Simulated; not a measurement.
# F2O10B4, r2SCAN: a self-consistent calculation at fixed positions

Program: an electronic-structure code (development build), plane waves with its own PAW datasets. The cell is a known structure type with other elements put in, then strained and with its atoms displaced. It was generated, and needn't be a real material.

## Input

Lengths are in Å, energies in eV and positions fractional. Keys for the starting density, mixing and convergence are left out.

```yaml
crystal:
  lattice:
    - [3.940521, -0.030703, -0.030367]
    - [-0.049614, 6.232778, 0.01285]
    - [-1.689291, 0.024172, 5.574282]
  atoms:
    - { symbol: F, position: [0.161621, 0.250229, 0.409072] }
    - { symbol: F, position: [0.824979, 0.746062, 0.581317] }
    - { symbol: O, position: [0.074319, 0.244104, 0.991002] }
    - { symbol: O, position: [0.927383, 0.748047, 0.012289] }
    - { symbol: O, position: [0.604891, 0.244239, 0.213531] }
    - { symbol: O, position: [0.399903, 0.752865, 0.792057] }
    - { symbol: O, position: [0.834795, 0.082539, 0.64362] }
    - { symbol: O, position: [0.155468, 0.584272, 0.352603] }
    - { symbol: O, position: [0.153802, 0.911613, 0.362416] }
    - { symbol: O, position: [0.839131, 0.407196, 0.64614] }
    - { symbol: O, position: [0.480858, 0.259318, 0.811514] }
    - { symbol: O, position: [0.512483, 0.751622, 0.186128] }
    - { symbol: B, position: [0.819613, 0.253389, 0.769303] }
    - { symbol: B, position: [0.180726, 0.748783, 0.226494] }
    - { symbol: B, position: [0.38981, 0.252294, 0.00336] }
    - { symbol: B, position: [0.605246, 0.748055, 0.995373] }
kpoints:
  mp_grid: { grid: [5, 3, 3], shift: [0.5, 0.0, 0.5] }
magnetization:
  spin_polarized: false
scf:
  occupations: { method: cold, width: 0.0234 }
  lower_state_search: "off"
hamiltonian:
  pseudopotentials: { kind: paw }
  xc: r2scan
basis:
  ecutwfc: 500
```

## Result

- Free energy: -7902.3741 eV per cell, -493.8984 eV per atom (its zero depends on the PAW datasets)
- Energy extrapolated to zero smearing: -7902.3741 eV per cell
- Valence electrons: 86
- k-points at the start of the run: 23
- Spin: not polarised

Electrons near each atom are the smooth valence density's integral over a sphere (radii in Å: F 0.96, O 0.95, B 1.15). The spheres may overlap, only waves up to 11 Å⁻¹ are summed, and the values aren't ionic charges.

| Atom | Electrons |
|---|---|
| F 1 | 6.40 |
| F 2 | 6.40 |
| O 3 | 6.17 |
| O 4 | 6.19 |
| O 5 | 5.66 |
| O 6 | 5.72 |
| O 7 | 5.57 |
| O 8 | 5.62 |
| O 9 | 5.56 |
| O 10 | 5.71 |
| O 11 | 6.06 |
| O 12 | 6.09 |
| B 13 | 7.35 |
| B 14 | 7.23 |
| B 15 | 7.10 |
| B 16 | 7.25 |

Long-wave Fourier components of the smooth valence density, as its integral over the cell times exp(-iG·r), in electrons:

| h k l | d, Å | Re | Im |
|---|---|---|---|
| 0 1 0 | 6.232 | -0.02 | -0.06 |
| 0 0 1 | 5.561 | -1.89 | -0.31 |
| 0 1 1 | 4.157 | 5.64 | -0.10 |
| 0 1 -1 | 4.141 | -5.85 | 0.29 |
| 1 0 0 | 3.762 | 6.40 | 0.35 |
| 1 0 -1 | 3.662 | 3.39 | 0.08 |
| 1 -1 0 | 3.241 | 0.61 | 0.45 |
| 1 1 0 | 3.201 | -0.55 | -0.26 |
| 1 -1 -1 | 3.180 | 2.41 | -0.24 |
| 1 1 -1 | 3.135 | -2.75 | -0.54 |
| 0 2 0 | 3.116 | -35.0 | 0.17 |
| 0 0 2 | 2.780 | -3.76 | 0.25 |
| 1 0 1 | 2.759 | -19.8 | -1.29 |
| 0 2 1 | 2.723 | -13.2 | -0.09 |

This state isn't known to be the ground state.
